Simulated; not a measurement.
# CoSe4SnCu2, PBE: a self-consistent calculation at fixed positions

Program: an electronic-structure code (development build), plane waves with its own PAW datasets. The cell is strained, with displaced atoms. It was generated, and needn't be a real material.

## Input

Lengths are in Å, energies in eV and positions fractional. Keys for the starting density, mixing and convergence are left out.

```yaml
crystal:
  lattice:
    - [0.094392, 5.681568, 0.010725]
    - [5.487159, 0.094392, -0.004526]
    - [2.795294, 2.877275, -5.869967]
  atoms:
    - { symbol: Co, position: [0.002367, 0.010516, 0.002031] }
    - { symbol: Se, position: [0.362862, 0.398378, 0.745059] }
    - { symbol: Se, position: [0.646544, 0.099458, 0.276143] }
    - { symbol: Se, position: [0.86709, 0.866387, 0.759423] }
    - { symbol: Se, position: [0.124201, 0.62505, 0.217631] }
    - { symbol: Sn, position: [0.479325, 0.543596, 0.033921] }
    - { symbol: Cu, position: [0.733154, 0.229869, 0.552224] }
    - { symbol: Cu, position: [0.22036, 0.714299, 0.546926] }
kpoints:
  mp_grid: { grid: [4, 4, 3], shift: [0.0, 0.0, 0.5] }
magnetization:
  spin_polarized: false
scf:
  occupations: { method: fermi_dirac }
  lower_state_search: "off"
hamiltonian:
  pseudopotentials: { kind: paw }
  xc: pbe
basis:
  ecutwfc: 420
```

## Result

- Free energy: -46274.8379 eV per cell, -5784.3547 eV per atom (its zero depends on the PAW datasets)
- Energy extrapolated to zero smearing: -46274.7062 eV per cell
- Valence electrons: 133
- k-points at the start of the run: 26
- Spin: not polarised

Electrons near each atom are the smooth valence density's integral over a sphere (radii in Å: Co 1.39, Se 1.40, Sn 1.40, Cu 1.40). The spheres may overlap, only waves up to 11 Å⁻¹ are summed, and the values aren't ionic charges.

| Atom | Electrons |
|---|---|
| Co 1 | 16.53 |
| Se 2 | 15.25 |
| Se 3 | 14.99 |
| Se 4 | 15.28 |
| Se 5 | 15.57 |
| Sn 6 | 12.75 |
| Cu 7 | 18.57 |
| Cu 8 | 18.69 |

Long-wave Fourier components of the smooth valence density, as its integral over the cell times exp(-iG·r), in electrons:

| h k l | d, Å | Re | Im |
|---|---|---|---|
| 0 0 1 | 5.873 | -5.42 | 8.53 |
| 1 0 0 | 5.120 | 7.13 | -0.45 |
| 1 0 1 | 5.105 | 7.88 | -3.12 |
| 0 1 1 | 4.973 | 4.14 | 4.42 |
| 0 1 0 | 4.966 | 2.32 | 5.34 |
| 1 1 1 | 4.014 | -9.16 | -4.32 |
| 1 -1 0 | 3.880 | -8.92 | 11.8 |
| 1 1 0 | 3.316 | 49.7 | 53.4 |
| 1 1 2 | 3.312 | 50.1 | -59.7 |
| 1 -1 -1 | 3.243 | 47.9 | -30.9 |
| 1 -1 1 | 3.232 | 50.3 | 35.8 |
| 1 0 -1 | 3.229 | 6.58 | -4.63 |
| 1 0 2 | 3.218 | -1.98 | -4.05 |
| 0 1 2 | 3.189 | 8.34 | 10.2 |

This state isn't known to be the ground state.
